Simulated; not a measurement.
# I2InCd, a composed functional: a self-consistent calculation at fixed positions

Program: an electronic-structure code (development build), plane waves with its own PAW datasets. The cell is a known structure type with other elements put in, at an estimated volume. It was generated, and needn't be a real material.

## Input

Lengths are in Å, energies in eV and positions fractional. Keys for the starting density, mixing and convergence are left out.

```yaml
crystal:
  lattice:
    - [3.687967, 0.0, 0.0]
    - [0.0, 3.687967, 0.0]
    - [0.0, 0.0, 9.207201]
  atoms:
    - { symbol: I, position: [0.5, 0.5, 0.23] }
    - { symbol: I, position: [0.5, 0.5, 0.77] }
    - { symbol: In, position: [0.0, 0.0, 0.0] }
    - { symbol: Cd, position: [0.0, 0.0, 0.5] }
kpoints:
  mp_grid: { grid: [3, 3, 1], shift: [0, 0, 0] }
magnetization:
  spin_polarized: false
scf:
  occupations: { method: fermi_dirac }
hamiltonian:
  pseudopotentials: { kind: paw }
  xc: { exchange: pbe, correlation: pbe, exx: { coeff: 0.396 } }
basis:
  ecutwfc: 420
```

## Result

The hybrid ran on the mesh above. Its free energy and density were then corrected to a 5×5×2 mesh, by adding the change that a PBE run showed between the two meshes.

- Free energy: -28900.0610 eV per cell, -7225.0152 eV per atom (its zero depends on the PAW datasets)
- Valence electrons: 67
- k-points at the start of the run: 3
- Spin: not polarised

Electrons near each atom are the smooth valence density's integral over a sphere (radii in Å: I 1.40, In 1.40, Cd 1.40). The spheres may overlap, only waves up to 11 Å⁻¹ are summed, and the values aren't ionic charges.

| Atom | Electrons |
|---|---|
| I 1 | 15.11 |
| I 2 | 15.11 |
| In 3 | 11.23 |
| Cd 4 | 18.46 |

Long-wave Fourier components of the smooth valence density, as its integral over the cell times exp(-iG·r), in electrons:

| h k l | d, Å | Re | Im |
|---|---|---|---|
| 0 0 1 | 9.207 | -2.92 | 0.00 |
| 0 0 2 | 4.604 | 0.46 | 0.00 |
| 0 1 0 | 3.688 | 0.19 | 0.00 |
| 1 0 0 | 3.688 | 0.19 | 0.00 |
| 0 1 1 | 3.424 | -9.02 | 0.00 |
| 0 1 -1 | 3.424 | -9.02 | 0.00 |
| 1 0 1 | 3.424 | -9.02 | 0.00 |
| 1 0 -1 | 3.424 | -9.02 | 0.00 |
| 0 0 3 | 3.069 | -13.6 | 0.00 |
| 0 1 2 | 2.878 | 39.2 | 0.00 |
| 0 1 -2 | 2.878 | 39.2 | 0.00 |
| 1 0 2 | 2.878 | 39.2 | 0.00 |
| 1 0 -2 | 2.878 | 39.2 | 0.00 |
| 1 1 0 | 2.608 | 36.4 | 0.00 |

This state isn't known to be the ground state.
